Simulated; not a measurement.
# P8W2CuLi2, r2SCAN: a self-consistent calculation at fixed positions

Program: an electronic-structure code (development build), plane waves with its own PAW datasets. The cell is a known structure type with other elements put in, at an estimated volume. It was generated, and needn't be a real material.

## Input

Lengths are in Å, energies in eV and positions fractional. Keys for the starting density, mixing and convergence are left out.

```yaml
crystal:
  lattice:
    - [5.756155, 0.0, 0.0]
    - [2.586996, 5.821436, 0.0]
    - [0.477201, 2.253568, 6.423417]
  atoms:
    - { symbol: P, position: [0.2779, 0.2686, 0.089] }
    - { symbol: P, position: [0.7221, 0.7314, 0.911] }
    - { symbol: W, position: [0.2732, 0.9619, 0.3385] }
    - { symbol: W, position: [0.7268, 0.0381, 0.6615] }
    - { symbol: Cu, position: [0.5, 0.5, 0.0] }
    - { symbol: P, position: [0.8479, 0.2218, 0.3494] }
    - { symbol: P, position: [0.1521, 0.7782, 0.6506] }
    - { symbol: Li, position: [0.943, 0.573, 0.236] }
    - { symbol: Li, position: [0.057, 0.427, 0.764] }
    - { symbol: P, position: [0.2377, 0.7505, 0.181] }
    - { symbol: P, position: [0.7623, 0.2495, 0.819] }
    - { symbol: P, position: [0.664, 0.7878, 0.4381] }
    - { symbol: P, position: [0.336, 0.2122, 0.5619] }
kpoints:
  mp_grid: { grid: [4, 4, 3], shift: [0.5, 0.5, 0.5] }
magnetization:
  spin_polarized: false
scf:
  occupations: { method: fermi_dirac, width: 0.023 }
  lower_state_search: "off"
hamiltonian:
  pseudopotentials: { kind: paw }
  xc: r2scan
basis:
  ecutwfc: 500
```

## Result

- Free energy: -33901.0663 eV per cell, -2607.7743 eV per atom (its zero depends on the PAW datasets)
- Energy extrapolated to zero smearing: -33901.0579 eV per cell
- Valence electrons: 93
- k-points at the start of the run: 24
- Spin: not polarised

Electrons near each atom are the smooth valence density's integral over a sphere (radii in Å: P 1.39, W 1.40, Cu 1.40, Li 1.40). The spheres may overlap, only waves up to 11 Å⁻¹ are summed, and the values aren't ionic charges.

| Atom | Electrons |
|---|---|
| P 1 | 4.85 |
| P 2 | 4.85 |
| W 3 | 13.68 |
| W 4 | 13.68 |
| Cu 5 | 18.92 |
| P 6 | 4.75 |
| P 7 | 4.75 |
| Li 8 | 3.26 |
| Li 9 | 3.26 |
| P 10 | 4.92 |
| P 11 | 4.92 |
| P 12 | 4.79 |
| P 13 | 4.79 |

Long-wave Fourier components of the smooth valence density, as its integral over the cell times exp(-iG·r), in electrons:

| h k l | d, Å | Re | Im |
|---|---|---|---|
| 0 0 1 | 6.423 | 3.61 | 0.00 |
| 0 1 0 | 5.493 | 2.55 | 0.00 |
| 1 0 0 | 5.246 | -16.1 | 0.00 |
| 0 1 1 | 5.089 | -25.3 | 0.00 |
| 1 1 0 | 4.924 | 14.3 | 0.00 |
| 1 1 1 | 4.422 | -3.58 | 0.00 |
| 1 0 -1 | 4.220 | 3.46 | 0.00 |
| 1 0 1 | 3.922 | -30.8 | 0.00 |
| 0 1 -1 | 3.624 | -32.4 | 0.00 |
| 1 1 -1 | 3.539 | 29.6 | 0.00 |
| 0 1 2 | 3.287 | -21.3 | 0.00 |
| 0 0 2 | 3.212 | 4.72 | 0.00 |
| 1 -1 0 | 3.199 | 6.15 | 0.00 |
| 1 -1 -1 | 3.182 | 31.0 | 0.00 |

This state isn't known to be the ground state.
